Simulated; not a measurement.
# F12Ga4, a composed functional: a self-consistent calculation at fixed positions

Program: an electronic-structure code (development build), plane waves with its own PAW datasets. The cell is a known structure type with other elements put in, at an estimated volume. It was generated, and needn't be a real material.

## Input

Lengths are in Å, energies in eV and positions fractional. Keys for the starting density, mixing and convergence are left out.

```yaml
crystal:
  lattice:
    - [5.977015, 0.0, 0.0]
    - [0.0, 6.52204, 0.0]
    - [0.0, 0.0, 4.259272]
  atoms:
    - { symbol: F, position: [0.0269, 0.25, 0.901] }
    - { symbol: F, position: [0.4731, 0.75, 0.401] }
    - { symbol: F, position: [0.5269, 0.25, 0.599] }
    - { symbol: F, position: [0.9731, 0.75, 0.099] }
    - { symbol: F, position: [0.1646, 0.0633, 0.3675] }
    - { symbol: F, position: [0.3354, 0.9367, 0.8675] }
    - { symbol: F, position: [0.6646, 0.4367, 0.1325] }
    - { symbol: F, position: [0.8354, 0.5633, 0.6325] }
    - { symbol: F, position: [0.8354, 0.9367, 0.6325] }
    - { symbol: F, position: [0.6646, 0.0633, 0.1325] }
    - { symbol: F, position: [0.3354, 0.5633, 0.8675] }
    - { symbol: F, position: [0.1646, 0.4367, 0.3675] }
    - { symbol: Ga, position: [0.36724, 0.25, 0.05376] }
    - { symbol: Ga, position: [0.13276, 0.75, 0.55376] }
    - { symbol: Ga, position: [0.86724, 0.25, 0.44624] }
    - { symbol: Ga, position: [0.63276, 0.75, 0.94624] }
kpoints:
  mp_grid: { grid: [3, 3, 4], shift: [0.5, 0.0, 0.0] }
magnetization:
  spin_polarized: false
scf:
  occupations: { method: fermi_dirac, width: 0.0266 }
  lower_state_search: "off"
hamiltonian:
  pseudopotentials: { kind: paw }
  xc: { exchange: { rpw86: 0.7, rpbe: 0.3 }, correlation: pbe }
basis:
  ecutwfc: 420
```

## Result

- Free energy: -24989.9934 eV per cell, -1561.8746 eV per atom (its zero depends on the PAW datasets)
- Energy extrapolated to zero smearing: -24989.9934 eV per cell
- Valence electrons: 136
- k-points at the start of the run: 12
- Spin: not polarised

Electrons near each atom are the smooth valence density's integral over a sphere (radii in Å: F 0.96, Ga 1.40). The spheres may overlap, only waves up to 11 Å⁻¹ are summed, and the values aren't ionic charges.

| Atom | Electrons |
|---|---|
| F 1 | 6.67 |
| F 2 | 6.67 |
| F 3 | 6.67 |
| F 4 | 6.67 |
| F 5 | 6.69 |
| F 6 | 6.69 |
| F 7 | 6.69 |
| F 8 | 6.69 |
| F 9 | 6.69 |
| F 10 | 6.69 |
| F 11 | 6.69 |
| F 12 | 6.69 |
| Ga 13 | 11.67 |
| Ga 14 | 11.67 |
| Ga 15 | 11.67 |
| Ga 16 | 11.67 |

Long-wave Fourier components of the smooth valence density, as its integral over the cell times exp(-iG·r), in electrons:

| h k l | d, Å | Re | Im |
|---|---|---|---|
| 0 1 1 | 3.566 | -12.3 | 0.00 |
| 0 1 -1 | 3.566 | 12.3 | 0.00 |
| 1 0 1 | 3.469 | -21.2 | 0.00 |
| 1 0 -1 | 3.469 | -21.2 | 0.00 |
| 0 2 0 | 3.261 | -27.6 | 0.00 |
| 1 1 1 | 3.062 | -18.1 | 0.00 |
| 1 1 -1 | 3.062 | -18.1 | 0.00 |
| 1 -1 1 | 3.062 | 18.1 | 0.00 |
| 1 -1 -1 | 3.062 | 18.1 | 0.00 |
| 2 0 0 | 2.989 | -3.56 | 0.00 |
| 2 1 0 | 2.717 | 12.5 | 0.00 |
| 2 -1 0 | 2.717 | -12.5 | 0.00 |
| 2 0 1 | 2.446 | -10.7 | 0.00 |
| 2 0 -1 | 2.446 | 10.7 | 0.00 |

This state isn't known to be the ground state.
